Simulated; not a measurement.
# GeBaAg2S4, PBE: a self-consistent calculation at fixed positions

Program: an electronic-structure code (development build), plane waves with its own PAW datasets. The cell is a crystal's, with a point defect. It was generated, and needn't be a real material.

## Input

Lengths are in Å, energies in eV and positions fractional. Keys for the starting density, mixing and convergence are left out.

```yaml
crystal:
  lattice:
    - [-3.534592, 3.24285, 4.146993]
    - [3.332283, -3.500023, 4.19372]
    - [3.635201, 3.600632, -4.366024]
  atoms:
    - { symbol: Ge, position: [0.493642, 0.522948, 0.004069] }
    - { symbol: Ba, position: [0.745444, 0.259594, 0.509143] }
    - { symbol: Ag, position: [0.253634, 0.754423, 0.509414] }
    - { symbol: S, position: [0.52132, 0.527481, 0.354827] }
    - { symbol: S, position: [0.491373, 0.872354, 0.007978] }
    - { symbol: S, position: [0.151641, 0.156778, 0.623988] }
    - { symbol: S, position: [0.858522, 0.477901, 0.003149] }
    - { symbol: Ag, position: [0.013927, 0.996098, 0.018183] }
kpoints:
  mp_grid: { grid: [4, 4, 4], shift: [0.5, 0.0, 0.0] }
magnetization:
  spin_polarized: false
scf:
  occupations: { method: fermi_dirac }
  lower_state_search: "off"
hamiltonian:
  pseudopotentials: { kind: paw }
  xc: pbe
basis:
  ecutwfc: 420
```

## Result

- Free energy: -29035.9570 eV per cell, -3629.4946 eV per atom (its zero depends on the PAW datasets)
- Energy extrapolated to zero smearing: -29035.9530 eV per cell
- Valence electrons: 86
- k-points at the start of the run: 32
- Spin: not polarised

Electrons near each atom are the smooth valence density's integral over a sphere (radii in Å: Ge 1.40, Ba 1.40, Ag 1.40, S 1.32). The spheres may overlap, only waves up to 11 Å⁻¹ are summed, and the values aren't ionic charges.

| Atom | Electrons |
|---|---|
| Ge 1 | 13.17 |
| Ba 2 | 7.66 |
| Ag 3 | 17.95 |
| S 4 | 5.37 |
| S 5 | 5.41 |
| S 6 | 5.41 |
| S 7 | 5.33 |
| Ag 8 | 17.69 |

Long-wave Fourier components of the smooth valence density, as the integral over the cell of the density times exp(-iG·r), in electrons:

| h k l | d, Å | Re | Im |
|---|---|---|---|
| 1 0 -1 | 5.468 | 0.36 | 9.30 |
| 0 1 -1 | 5.448 | 0.90 | -6.35 |
| 0 1 0 | 5.218 | 1.18 | 11.4 |
| 1 0 0 | 5.127 | 0.21 | -11.4 |
| 0 0 1 | 4.942 | 8.26 | -1.52 |
| 1 -1 0 | 4.811 | 7.45 | -0.01 |
| 1 1 -1 | 4.160 | -1.94 | 0.44 |
| 1 -1 -1 | 3.480 | 32.9 | 3.61 |
| 1 -1 1 | 3.416 | 32.6 | -2.37 |
| 1 1 -2 | 3.313 | 38.9 | -6.14 |
| 0 2 -1 | 3.164 | 39.9 | 8.63 |
| 2 0 -1 | 3.131 | 39.4 | 9.34 |
| 1 1 0 | 3.067 | 37.3 | -10.5 |
| 1 0 -2 | 3.005 | 6.01 | -2.53 |

This state isn't known to be the ground state.
